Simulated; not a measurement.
# O6Ti2Rh2, HSE06: a self-consistent calculation at fixed positions

Program: an electronic-structure code (development build), plane waves with its own PAW datasets. The cell is a known structure type with other elements put in, then strained and with its atoms displaced. It was generated, and needn't be a real material.

## Input

Lengths are in Å, energies in eV and positions fractional. Keys for the starting density, mixing and convergence are left out.

```yaml
crystal:
  lattice:
    - [2.345103, -4.475334, 0.014741]
    - [-0.023391, 2.845602, -4.320051]
    - [5.479288, -0.010508, 0.023494]
  atoms:
    - { symbol: O, position: [0.795928, 0.718988, 0.759922] }
    - { symbol: O, position: [0.51281, 0.026136, 0.708133] }
    - { symbol: O, position: [0.160816, 0.412136, 0.763366] }
    - { symbol: O, position: [0.174619, 0.210738, 0.245043] }
    - { symbol: O, position: [0.502927, 0.942485, 0.266769] }
    - { symbol: O, position: [0.765821, 0.55597, 0.317152] }
    - { symbol: Ti, position: [0.68219, 0.847104, 0.443128] }
    - { symbol: Ti, position: [0.271213, 0.116459, 0.540045] }
    - { symbol: Rh, position: [0.348142, 0.697913, 0.013343] }
    - { symbol: Rh, position: [0.67897, 0.356823, 0.943756] }
kpoints:
  mp_grid: { grid: [3, 3, 2], shift: [0, 0, 0] }
magnetization:
  spin_polarized: false
scf:
  occupations: { method: cold, width: 0.1175 }
hamiltonian:
  pseudopotentials: { kind: paw }
  xc: hse06
basis:
  ecutwfc: 420
```

## Result

The hybrid ran on the mesh above. Its free energy and density were then corrected to a 5×4×4 mesh, by adding the change that a PBE run showed between the two meshes.

- Free energy: -21212.3337 eV per cell, -2121.2334 eV per atom (its zero depends on the PAW datasets)
- Valence electrons: 94
- k-points at the start of the run: 10
- Spin: not polarised

Electrons near each atom are the smooth valence density's integral over a sphere (radii in Å: O 0.95, Ti 1.40, Rh 1.40). The spheres may overlap, only waves up to 11 Å⁻¹ are summed, and the values aren't ionic charges.

| Atom | Electrons |
|---|---|
| O 1 | 5.89 |
| O 2 | 5.87 |
| O 3 | 5.72 |
| O 4 | 5.79 |
| O 5 | 5.86 |
| O 6 | 5.76 |
| Ti 7 | 12.50 |
| Ti 8 | 11.52 |
| Rh 9 | 16.55 |
| Rh 10 | 16.79 |

Long-wave Fourier components of the smooth valence density, as its integral over the cell times exp(-iG·r), in electrons:

| h k l | d, Å | Re | Im |
|---|---|---|---|
| 0 0 1 | 4.647 | 5.58 | 2.89 |
| 0 1 0 | 4.317 | 0.15 | 3.55 |
| 1 0 1 | 4.188 | -6.92 | 0.10 |
| 1 -1 0 | 4.186 | -3.04 | -0.45 |
| 1 -1 1 | 3.760 | -14.0 | -1.81 |
| 0 1 1 | 3.740 | -16.7 | -3.71 |
| 1 0 0 | 3.731 | -20.1 | 2.05 |
| 0 1 -1 | 2.790 | -21.7 | 4.34 |
| 1 0 2 | 2.723 | -26.6 | -3.46 |
| 1 -1 -1 | 2.711 | -18.9 | 4.25 |
| 1 -2 0 | 2.585 | 16.7 | 6.24 |
| 1 1 1 | 2.576 | 20.7 | 0.19 |
| 2 -1 1 | 2.526 | 18.2 | 5.58 |
| 1 -1 2 | 2.377 | -1.16 | -0.09 |

This state isn't known to be the ground state.
